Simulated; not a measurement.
# Na2Al2H8, a composed functional: a self-consistent calculation at fixed positions

Program: an electronic-structure code (development build), plane waves with its own PAW datasets. The cell is a known structure type with other elements put in, at an estimated volume, with no exact symmetry. It was generated, and needn't be a real material.

## Input

Lengths are in Å, energies in eV and positions fractional. Keys for the starting density, mixing and convergence are left out.

```yaml
crystal:
  lattice:
    - [-0.0012382, 4.82868712, 0.0012342]
    - [4.82270614, -0.0012382, -0.0507263]
    - [2.46618554, 2.41237574, -5.29653567]
  atoms:
    - { symbol: Na, position: [0.368322, 0.137591, 0.751953] }
    - { symbol: Na, position: [0.616026, 0.875227, 0.248677] }
    - { symbol: Al, position: [0.878914, 0.640175, 0.735294] }
    - { symbol: Al, position: [0.128667, 0.390545, 0.248652] }
    - { symbol: H, position: [0.631697, 0.302151, 0.922321] }
    - { symbol: H, position: [0.810512, 0.451734, 0.410918] }
    - { symbol: H, position: [0.941857, 0.79511, 0.922541] }
    - { symbol: H, position: [0.285884, 0.130655, 0.420407] }
    - { symbol: H, position: [0.368395, 0.697072, 0.082907] }
    - { symbol: H, position: [0.197037, 0.565217, 0.580524] }
    - { symbol: H, position: [0.053606, 0.222199, 0.083675] }
    - { symbol: H, position: [0.724806, 0.862376, 0.584485] }
kpoints:
  mp_grid: { grid: [4, 4, 4], shift: [0.0, 0.0, 0.0] }
magnetization:
  spin_polarized: false
scf:
  occupations: { method: gaussian, width: 0.0622 }
  lower_state_search: "off"
hamiltonian:
  pseudopotentials: { kind: paw }
  xc: { exchange: { pbe: 0.38, rpbe: 0.62 }, correlation: pbe }
basis:
  ecutwfc: 420
```

## Result

- Free energy: -4183.4424 eV per cell, -348.6202 eV per atom (its zero depends on the PAW datasets)
- Energy extrapolated to zero smearing: -4183.4424 eV per cell
- Valence electrons: 32
- k-points at the start of the run: 36
- Spin: not polarised

Electrons near each atom are the smooth valence density's integral over a sphere (radii in Å: Na 1.40, Al 1.40, H 0.66). The spheres may overlap, only waves up to 11 Å⁻¹ are summed, and the values aren't ionic charges.

| Atom | Electrons |
|---|---|
| Na 1 | 8.30 |
| Na 2 | 8.31 |
| Al 3 | 2.48 |
| Al 4 | 2.49 |
| H 5 | 0.70 |
| H 6 | 0.73 |
| H 7 | 0.69 |
| H 8 | 0.70 |
| H 9 | 0.74 |
| H 10 | 0.73 |
| H 11 | 0.70 |
| H 12 | 0.75 |

Long-wave Fourier components of the smooth valence density, as the integral over the cell of the density times exp(-iG·r), in electrons:

| h k l | d, Å | Re | Im |
|---|---|---|---|
| 0 0 1 | 5.271 | 0.09 | -0.09 |
| 0 1 1 | 4.420 | 8.58 | -0.41 |
| 1 0 0 | 4.391 | -8.06 | -0.55 |
| 1 0 1 | 4.389 | 7.70 | 0.50 |
| 0 1 0 | 4.351 | 7.69 | -0.16 |
| 1 -1 0 | 3.413 | 0.48 | 0.02 |
| 1 1 1 | 3.411 | -0.70 | 0.05 |
| 1 -1 -1 | 2.885 | -13.8 | -1.22 |
| 1 1 2 | 2.883 | 14.0 | 0.14 |
| 0 1 2 | 2.869 | -6.90 | 0.45 |
| 1 -1 1 | 2.845 | 13.9 | 1.42 |
| 1 1 0 | 2.845 | -13.8 | -0.01 |
| 1 0 -1 | 2.842 | -7.78 | -0.44 |
| 1 0 2 | 2.841 | 7.92 | 0.33 |

This state isn't known to be the ground state.
